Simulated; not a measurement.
# Cd2Cl3, PBE: a self-consistent calculation at fixed positions

Program: an electronic-structure code (development build), plane waves with its own PAW datasets. The cell is a crystal's, with a point defect. It was generated, and needn't be a real material.

## Input

Lengths are in Å, energies in eV and positions fractional. Keys for the starting density, mixing and convergence are left out.

```yaml
crystal:
  lattice:
    - [5.76111, 3.100567, -0.03801]
    - [-1.98405, 3.210865, -0.057213]
    - [-1.937695, 0.997183, 5.650312]
  atoms:
    - { symbol: Cd, position: [0.991932, 0.993342, 0.003572] }
    - { symbol: Cd, position: [0.518837, 0.517465, 0.022165] }
    - { symbol: Cl, position: [0.638587, 0.123431, 0.73227] }
    - { symbol: Cl, position: [0.368197, 0.870422, 0.246505] }
    - { symbol: Cl, position: [0.860287, 0.429082, 0.210708] }
kpoints:
  mp_grid: { grid: [3, 5, 3], shift: [0.5, 0.5, 0.5] }
magnetization:
  spin_polarized: false
scf:
  occupations: { method: fermi_dirac }
  lower_state_search: "off"
hamiltonian:
  pseudopotentials: { kind: paw }
  xc: pbe
basis:
  ecutwfc: 420
```

## Result

- Free energy: -19750.0768 eV per cell, -3950.0154 eV per atom (its zero depends on the PAW datasets)
- Energy extrapolated to zero smearing: -19750.0462 eV per cell
- Valence electrons: 61
- k-points at the start of the run: 23
- Spin: not polarised

Electrons near each atom are the smooth valence density's integral over a sphere (radii in Å: Cd 1.40, Cl 1.28). The spheres may overlap, only waves up to 11 Å⁻¹ are summed, and the values aren't ionic charges.

| Atom | Electrons |
|---|---|
| Cd 1 | 18.76 |
| Cd 2 | 18.74 |
| Cl 3 | 6.22 |
| Cl 4 | 6.23 |
| Cl 5 | 6.40 |

Long-wave Fourier components of the smooth valence density, as its integral over the cell times exp(-iG·r), in electrons:

| h k l | d, Å | Re | Im |
|---|---|---|---|
| 1 0 0 | 6.398 | -4.01 | 7.81 |
| 0 0 1 | 5.670 | 35.7 | -8.35 |
| 1 0 -1 | 4.742 | 5.16 | 4.38 |
| 1 0 1 | 3.875 | -1.99 | 2.09 |
| 0 1 0 | 3.608 | 2.28 | 0.49 |
| 0 1 1 | 3.542 | 3.59 | 7.73 |
| 1 -1 -1 | 3.275 | 29.7 | -1.67 |
| 2 0 0 | 3.199 | 25.8 | 1.89 |
| 1 1 0 | 3.145 | 26.8 | -5.49 |
| 1 -1 0 | 3.140 | 16.8 | -1.27 |
| 2 0 -1 | 3.062 | 16.3 | 1.35 |
| 1 1 1 | 2.948 | 15.4 | -4.32 |
| 0 0 2 | 2.835 | 16.3 | -6.58 |
| 1 0 -2 | 2.809 | 0.94 | -2.59 |

This state isn't known to be the ground state.
